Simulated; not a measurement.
# Rb2TaF3, r2SCAN: a self-consistent calculation at fixed positions

Program: an electronic-structure code (development build), plane waves with its own PAW datasets. The cell is a known structure type with other elements put in, then strained and with its atoms displaced. It was generated, and needn't be a real material.

## Input

Lengths are in Å, energies in eV and positions fractional. Keys for the starting density, mixing and convergence are left out.

```yaml
crystal:
  lattice:
    - [3.259389, 5.70605, -0.072063]
    - [-3.314067, 5.737618, -0.036828]
    - [-0.023693, -0.042275, 4.480427]
  atoms:
    - { symbol: Rb, position: [0.363862, 0.326569, 0.526253] }
    - { symbol: Rb, position: [0.657923, 0.653967, 0.488719] }
    - { symbol: Ta, position: [0.995836, 0.993791, 0.061116] }
    - { symbol: F, position: [0.52083, 0.443661, 0.035762] }
    - { symbol: F, position: [0.5191, 0.989032, 0.98378] }
    - { symbol: F, position: [0.976114, 0.584691, 0.02964] }
kpoints:
  mp_grid: { grid: [3, 3, 4], shift: [0.0, 0.5, 0.0] }
magnetization:
  spin_polarized: false
scf:
  occupations: { method: fermi_dirac }
  lower_state_search: "off"
hamiltonian:
  pseudopotentials: { kind: paw }
  xc: r2scan
basis:
  ecutwfc: 500
```

## Result

- Free energy: -18926.4190 eV per cell, -3154.4032 eV per atom (its zero depends on the PAW datasets)
- Energy extrapolated to zero smearing: -18926.2843 eV per cell
- Valence electrons: 52
- k-points at the start of the run: 19
- Spin: not polarised

Electrons near each atom are the smooth valence density's integral over a sphere (radii in Å: Rb 1.40, Ta 1.40, F 0.96). The spheres may overlap, only waves up to 11 Å⁻¹ are summed, and the values aren't ionic charges.

| Atom | Electrons |
|---|---|
| Rb 1 | 7.47 |
| Rb 2 | 7.46 |
| Ta 3 | 10.45 |
| F 4 | 6.65 |
| F 5 | 6.64 |
| F 6 | 6.63 |

Long-wave Fourier components of the smooth valence density, as its integral over the cell times exp(-iG·r), in electrons:

| h k l | d, Å | Re | Im |
|---|---|---|---|
| 0 1 0 | 5.723 | -2.33 | 1.50 |
| 1 1 0 | 5.721 | -1.39 | 5.06 |
| 1 0 0 | 5.676 | -4.93 | 3.52 |
| 0 0 1 | 4.480 | 15.2 | -4.67 |
| 1 1 -1 | 3.560 | 4.97 | 8.20 |
| 1 0 -1 | 3.549 | 5.57 | 5.63 |
| 0 1 -1 | 3.528 | 6.09 | 2.04 |
| 0 1 1 | 3.527 | 8.47 | 1.84 |
| 1 1 1 | 3.495 | 4.43 | 0.52 |
| 1 0 1 | 3.485 | 7.90 | -1.33 |
| 1 2 0 | 3.313 | 9.48 | -6.77 |
| 1 -1 0 | 3.287 | 11.4 | -6.65 |
| 2 1 0 | 3.285 | 10.6 | -0.19 |
| 0 2 0 | 2.862 | 14.8 | -0.46 |

This state isn't known to be the ground state.
